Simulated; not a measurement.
# VNaB4W4, r2SCAN: a self-consistent calculation at fixed positions

Program: an electronic-structure code (development build), plane waves with its own PAW datasets. The cell is a crystal's, with a point defect. It was generated, and needn't be a real material.

## Input

Lengths are in Å, energies in eV and positions fractional. Keys for the starting density, mixing and convergence are left out.

```yaml
crystal:
  lattice:
    - [6.120136, -0.04276, 0.03227]
    - [-0.04276, 5.904032, 0.008552]
    - [0.017624, 0.004671, 3.197351]
  atoms:
    - { symbol: V, position: [0.007886, 0.998317, 0.010924] }
    - { symbol: Na, position: [0.497468, 0.501604, 0.982104] }
    - { symbol: B, position: [0.374281, 0.879595, 0.994044] }
    - { symbol: B, position: [0.098299, 0.390438, 0.026281] }
    - { symbol: B, position: [0.614156, 0.116323, 0.020606] }
    - { symbol: B, position: [0.885054, 0.60973, 0.010885] }
    - { symbol: W, position: [0.184466, 0.676658, 0.519773] }
    - { symbol: W, position: [0.320319, 0.181828, 0.482973] }
    - { symbol: W, position: [0.814142, 0.319709, 0.50611] }
    - { symbol: W, position: [0.676749, 0.821175, 0.484836] }
kpoints:
  mp_grid: { grid: [3, 3, 6], shift: [0.5, 0.5, 0.0] }
magnetization:
  spin_polarized: false
scf:
  occupations: { method: fermi_dirac, width: 0.0206 }
  lower_state_search: "off"
hamiltonian:
  pseudopotentials: { kind: paw }
  xc: r2scan
basis:
  ecutwfc: 500
```

## Result

- Free energy: -46621.0608 eV per cell, -4662.1061 eV per atom (its zero depends on the PAW datasets)
- Energy extrapolated to zero smearing: -46621.0561 eV per cell
- Valence electrons: 90
- k-points at the start of the run: 28
- Spin: not polarised

Electrons near each atom are the smooth valence density's integral over a sphere (radii in Å: V 1.40, Na 1.40, B 1.15, W 1.40). The spheres may overlap, only waves up to 11 Å⁻¹ are summed, and the values aren't ionic charges.

| Atom | Electrons |
|---|---|
| V 1 | 12.59 |
| Na 2 | 9.32 |
| B 3 | 3.07 |
| B 4 | 3.10 |
| B 5 | 3.05 |
| B 6 | 3.08 |
| W 7 | 12.62 |
| W 8 | 12.54 |
| W 9 | 12.60 |
| W 10 | 12.52 |

Long-wave Fourier components of the smooth valence density, as its integral over the cell times exp(-iG·r), in electrons:

| h k l | d, Å | Re | Im |
|---|---|---|---|
| 1 0 0 | 6.119 | 2.60 | -0.68 |
| 0 1 0 | 5.904 | 2.81 | 0.04 |
| 1 -1 0 | 4.279 | 5.56 | -0.19 |
| 1 1 0 | 4.219 | 6.66 | -0.38 |
| 0 0 1 | 3.197 | -9.74 | -0.69 |
| 2 0 0 | 3.060 | -3.66 | -0.82 |
| 0 2 0 | 2.952 | -2.54 | 0.00 |
| 1 0 1 | 2.846 | 2.67 | -0.86 |
| 1 0 -1 | 2.821 | 1.54 | -0.11 |
| 0 1 1 | 2.815 | 0.64 | -1.86 |
| 0 1 -1 | 2.808 | 2.31 | 2.55 |
| 2 -1 0 | 2.732 | -13.3 | -1.24 |
| 2 1 0 | 2.701 | 15.9 | -0.86 |
| 1 -2 0 | 2.674 | 16.8 | -0.61 |

This state isn't known to be the ground state.
